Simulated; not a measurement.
# CuS2, PBE: a self-consistent calculation at fixed positions

Program: an electronic-structure code (development build), plane waves with its own PAW datasets. The system is an isolated atom, molecule or cluster in a periodic box.

## Input

Lengths are in Å, energies in eV and positions fractional. Keys for the starting density, mixing and convergence are left out.

```yaml
crystal:
  lattice:
    - [9.524286, 0.0, 0.0]
    - [0.0, 10.282273, 0.0]
    - [0.0, 0.0, 12.353366]
  atoms:
    - { symbol: Cu, position: [0.510572351, 0.575457395, 0.48916325], spin: 1 }
    - { symbol: S, position: [0.458329662, 0.46118407, 0.646633747] }
    - { symbol: S, position: [0.541670338, 0.424542605, 0.353366253] }
kpoints:
  mp_grid: { grid: [1, 1, 1], shift: [0.0, 0.0, 0.0] }
magnetization:
  spin_polarized: true
scf:
  occupations: { method: fermi_dirac }
hamiltonian:
  pseudopotentials: { kind: paw }
  xc: pbe
basis:
  ecutwfc: 420
```

## Result

- Free energy: -8424.7136 eV per cell, -2808.2379 eV per atom (its zero depends on the PAW datasets)
- Energy extrapolated to zero smearing: -8424.6301 eV per cell
- Valence electrons: 31
- k-points at the start of the run: 1
- Spin: collinear
- Total spin moment of the cell: about 3.0 μB

Electrons near each atom are the smooth valence density's integral over a sphere (radii in Å: Cu 1.40, S 1.32). The spheres may overlap, only waves up to 11 Å⁻¹ are summed, and the values aren't ionic charges. The spin moments are the program's own, from other spheres that don't overlap.

| Atom | Electrons | Spin moment, μB |
|---|---|---|
| Cu 1 | 18.18 | 0.36 |
| S 2 | 4.89 | 0.76 |
| S 3 | 4.90 | 0.74 |

Long-wave Fourier components of the smooth valence density, as its integral over the cell times exp(-iG·r), in electrons:

| h k l | d, Å | Re | Im |
|---|---|---|---|
| 0 0 1 | 12.353 | -25.4 | -1.25 |
| 0 1 0 | 10.282 | -26.8 | 4.34 |
| 1 0 0 | 9.524 | -29.0 | 1.20 |
| 0 1 1 | 7.903 | 21.7 | -5.08 |
| 0 1 -1 | 7.903 | 22.4 | -6.58 |
| 1 0 1 | 7.543 | 26.3 | 0.03 |
| 1 0 -1 | 7.543 | 21.7 | -2.38 |
| 1 1 0 | 6.987 | 24.9 | -5.49 |
| 1 -1 0 | 6.987 | 25.3 | 3.60 |
| 0 0 2 | 6.177 | 14.6 | 2.35 |
| 1 1 1 | 6.082 | -22.2 | 5.42 |
| 1 1 -1 | 6.082 | -18.8 | 8.24 |
| 1 -1 1 | 6.082 | -23.4 | -5.00 |
| 1 -1 -1 | 6.082 | -19.0 | -4.80 |

This state isn't known to be the ground state.
